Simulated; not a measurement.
# EuIrAg4Si2, a composed functional: a self-consistent calculation at fixed positions

Program: an electronic-structure code (development build), plane waves with its own PAW datasets. The cell is a known structure type with other elements put in, at an estimated volume. It was generated, and needn't be a real material.

## Input

Lengths are in Å, energies in eV and positions fractional. Keys for the starting density, mixing and convergence are left out.

```yaml
crystal:
  lattice:
    - [4.417243, 0.0, 0.0]
    - [0.0, 4.417243, 0.0]
    - [0.0, 0.0, 8.709153]
  atoms:
    - { symbol: Eu, position: [0.0, 0.0, 0.5] }
    - { symbol: Ir, position: [0.0, 0.0, 0.0] }
    - { symbol: Ag, position: [0.0, 0.5, 0.167] }
    - { symbol: Ag, position: [0.5, 0.0, 0.167] }
    - { symbol: Ag, position: [0.0, 0.5, 0.833] }
    - { symbol: Ag, position: [0.5, 0.0, 0.833] }
    - { symbol: Si, position: [0.5, 0.5, 0.3578] }
    - { symbol: Si, position: [0.5, 0.5, 0.6422] }
kpoints:
  mp_grid: { grid: [4, 4, 2], shift: [0.5, 0.5, 0.0] }
magnetization:
  spin_polarized: false
scf:
  occupations: { method: fermi_dirac }
  lower_state_search: "off"
hamiltonian:
  pseudopotentials: { kind: paw }
  xc:
    exchange: { pbe: { weight: 1.0, kappa: 0.557, mu: 0.1648 } }
    correlation: lyp
basis:
  ecutwfc: 420
```

## Result

- Free energy: -51923.7424 eV per cell, -6490.4678 eV per atom (its zero depends on the PAW datasets)
- Energy extrapolated to zero smearing: -51923.2487 eV per cell
- Valence electrons: 118
- k-points at the start of the run: 6
- Spin: not polarised

Electrons near each atom are the smooth valence density's integral over a sphere (radii in Å: Eu 1.40, Ir 1.40, Ag 1.40, Si 1.40). The spheres may overlap, only waves up to 11 Å⁻¹ are summed, and the values aren't ionic charges.

| Atom | Electrons |
|---|---|
| Eu 1 | 14.63 |
| Ir 2 | 16.01 |
| Ag 3 | 18.13 |
| Ag 4 | 18.13 |
| Ag 5 | 18.13 |
| Ag 6 | 18.13 |
| Si 7 | 3.14 |
| Si 8 | 3.14 |

Long-wave Fourier components of the smooth valence density, as its integral over the cell times exp(-iG·r), in electrons:

| h k l | d, Å | Re | Im |
|---|---|---|---|
| 0 0 1 | 8.709 | 31.9 | 0.00 |
| 0 1 0 | 4.417 | 21.2 | 0.00 |
| 1 0 0 | 4.417 | 21.2 | 0.00 |
| 0 0 2 | 4.355 | -6.46 | 0.00 |
| 0 1 1 | 3.939 | 3.03 | 0.00 |
| 0 1 -1 | 3.939 | 3.03 | 0.00 |
| 1 0 1 | 3.939 | 3.03 | 0.00 |
| 1 0 -1 | 3.939 | 3.03 | 0.00 |
| 1 1 0 | 3.123 | -29.3 | 0.00 |
| 1 -1 0 | 3.123 | -29.3 | 0.00 |
| 0 1 2 | 3.101 | 20.5 | 0.00 |
| 0 1 -2 | 3.101 | 20.5 | 0.00 |
| 1 0 2 | 3.101 | 20.5 | 0.00 |
| 1 0 -2 | 3.101 | 20.5 | 0.00 |

This state isn't known to be the ground state.
